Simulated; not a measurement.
# CrC4, LDA with spin-orbit coupling: a self-consistent calculation at fixed positions

Program: an electronic-structure code (development build), plane waves with its own PAW datasets. The cell is a known structure type with other elements put in, then strained and with its atoms displaced. It was generated, and needn't be a real material.

## Input

Lengths are in Å, energies in eV and positions fractional. Keys for the starting density, mixing and convergence are left out.

```yaml
crystal:
  lattice:
    - [0.017413, 0.06012, 2.752533]
    - [2.321075, -2.729423, 1.333228]
    - [2.354895, 2.773799, -1.304403]
  atoms:
    - { symbol: Cr, position: [0.020379, 0.971234, 0.985495] }
    - { symbol: C, position: [0.367872, 0.725653, 0.493295] }
    - { symbol: C, position: [0.676428, 0.169539, 0.456157] }
    - { symbol: C, position: [0.599193, 0.485173, 0.73232] }
    - { symbol: C, position: [0.323436, 0.491164, 0.197964] }
kpoints:
  mp_grid: { grid: [7, 5, 5], shift: [0.5, 0.5, 0.5] }
magnetization:
  noncollinear: true
  spin_orbit: true
scf:
  occupations: { method: cold, width: 0.2194 }
hamiltonian:
  pseudopotentials: { kind: paw_fr }
  xc: lda
basis:
  ecutwfc: 420
```

## Result

- Free energy: -4284.5308 eV per cell, -856.9062 eV per atom (its zero depends on the PAW datasets)
- Energy extrapolated to zero smearing: -4284.5297 eV per cell
- Valence electrons: 30
- k-points at the start of the run: 88
- Spin: spinor wavefunctions, with every site's spin moment under 0.01 μB

Electrons near each atom are the smooth valence density's integral over a sphere (radii in Å: Cr 1.40, C 1.06). The spheres may overlap, only waves up to 11 Å⁻¹ are summed, and the values aren't ionic charges.

| Atom | Electrons |
|---|---|
| Cr 1 | 14.16 |
| C 2 | 4.99 |
| C 3 | 4.28 |
| C 4 | 4.68 |
| C 5 | 4.59 |

Long-wave Fourier components of the smooth valence density, as its integral over the cell times exp(-iG·r), in electrons:

| h k l | d, Å | Re | Im |
|---|---|---|---|
| 0 0 1 | 3.611 | 5.70 | 0.19 |
| 0 1 0 | 3.546 | 5.74 | 1.81 |
| 0 1 -1 | 2.779 | 8.10 | 0.82 |
| 1 0 0 | 2.508 | 3.81 | -1.41 |
| 1 1 -1 | 2.425 | 2.84 | -0.60 |
| 1 1 0 | 2.383 | 12.4 | 1.56 |
| 1 0 -1 | 2.358 | 11.5 | -2.05 |
| 0 1 1 | 2.338 | 6.45 | 1.51 |
| 1 0 1 | 1.852 | 5.93 | -0.96 |
| 1 -1 0 | 1.823 | 5.31 | -0.67 |
| 0 0 2 | 1.805 | 5.80 | 0.80 |
| 1 1 -2 | 1.775 | 5.80 | -0.78 |
| 0 2 0 | 1.773 | 5.78 | 1.06 |
| 1 2 -1 | 1.769 | 5.66 | 0.47 |

This state isn't known to be the ground state.
